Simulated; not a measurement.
# YS2Pb3, a composed functional: a self-consistent calculation at fixed positions

Program: an electronic-structure code (development build), plane waves with its own PAW datasets. The cell is a known structure type with other elements put in, at an estimated volume, with no exact symmetry. It was generated, and needn't be a real material.

## Input

Lengths are in Å, energies in eV and positions fractional. Keys for the starting density, mixing and convergence are left out.

```yaml
crystal:
  lattice:
    - [7.16082257, 0.29124114, 0.09249501]
    - [-3.32818784, 5.77284195, -0.18289243]
    - [0.0510995, -0.08716805, 3.880014]
  atoms:
    - { symbol: "Y", position: [0.007535, 0.978791, 0.968111] }
    - { symbol: S, position: [0.330939, 0.667843, 0.027831] }
    - { symbol: S, position: [0.661086, 0.320543, 0.932947] }
    - { symbol: Pb, position: [0.477485, 0.979225, 0.46276] }
    - { symbol: Pb, position: [0.474617, 0.505028, 0.565903] }
    - { symbol: Pb, position: [0.990294, 0.504943, 0.445106] }
kpoints:
  mp_grid: { grid: [3, 3, 5], shift: [0.0, 0.5, 0.0] }
magnetization:
  spin_polarized: false
scf:
  occupations: { method: methfessel_paxton, width: 0.0152 }
  lower_state_search: "off"
hamiltonian:
  pseudopotentials: { kind: paw }
  xc: { exchange: r2scan, correlation: pbesol }
basis:
  ecutwfc: 500
```

## Result

- Free energy: -41489.7335 eV per cell, -6914.9556 eV per atom (its zero depends on the PAW datasets)
- Energy extrapolated to zero smearing: -41489.7335 eV per cell
- Valence electrons: 65
- k-points at the start of the run: 23
- Spin: not polarised

Electrons near each atom are the smooth valence density's integral over a sphere (radii in Å: Y 1.40, S 1.32, Pb 1.40). The spheres may overlap, only waves up to 11 Å⁻¹ are summed, and the values aren't ionic charges.

| Atom | Electrons |
|---|---|
| Y 1 | 8.59 |
| S 2 | 5.61 |
| S 3 | 5.40 |
| Pb 4 | 12.09 |
| Pb 5 | 12.08 |
| Pb 6 | 11.99 |

Long-wave Fourier components of the smooth valence density, as its integral over the cell times exp(-iG·r), in electrons:

| h k l | d, Å | Re | Im |
|---|---|---|---|
| 1 0 0 | 6.349 | -7.90 | -3.35 |
| 0 1 0 | 5.899 | -7.71 | 3.17 |
| 1 -1 0 | 5.893 | -8.50 | -0.51 |
| 0 0 1 | 3.876 | -13.3 | 0.56 |
| 1 1 0 | 3.574 | 4.31 | -0.56 |
| 2 -1 0 | 3.570 | 4.45 | -4.35 |
| 1 -2 0 | 3.328 | 3.49 | -1.96 |
| 0 1 -1 | 3.312 | 8.23 | 0.87 |
| 1 -1 1 | 3.311 | 11.3 | 7.15 |
| 1 0 1 | 3.309 | 8.91 | -2.12 |
| 1 0 -1 | 3.308 | 11.1 | 4.77 |
| 2 0 0 | 3.175 | 25.6 | 4.90 |
| 0 1 1 | 3.171 | 11.1 | -2.14 |
| 1 -1 -1 | 3.170 | 9.26 | -9.56 |

This state isn't known to be the ground state.
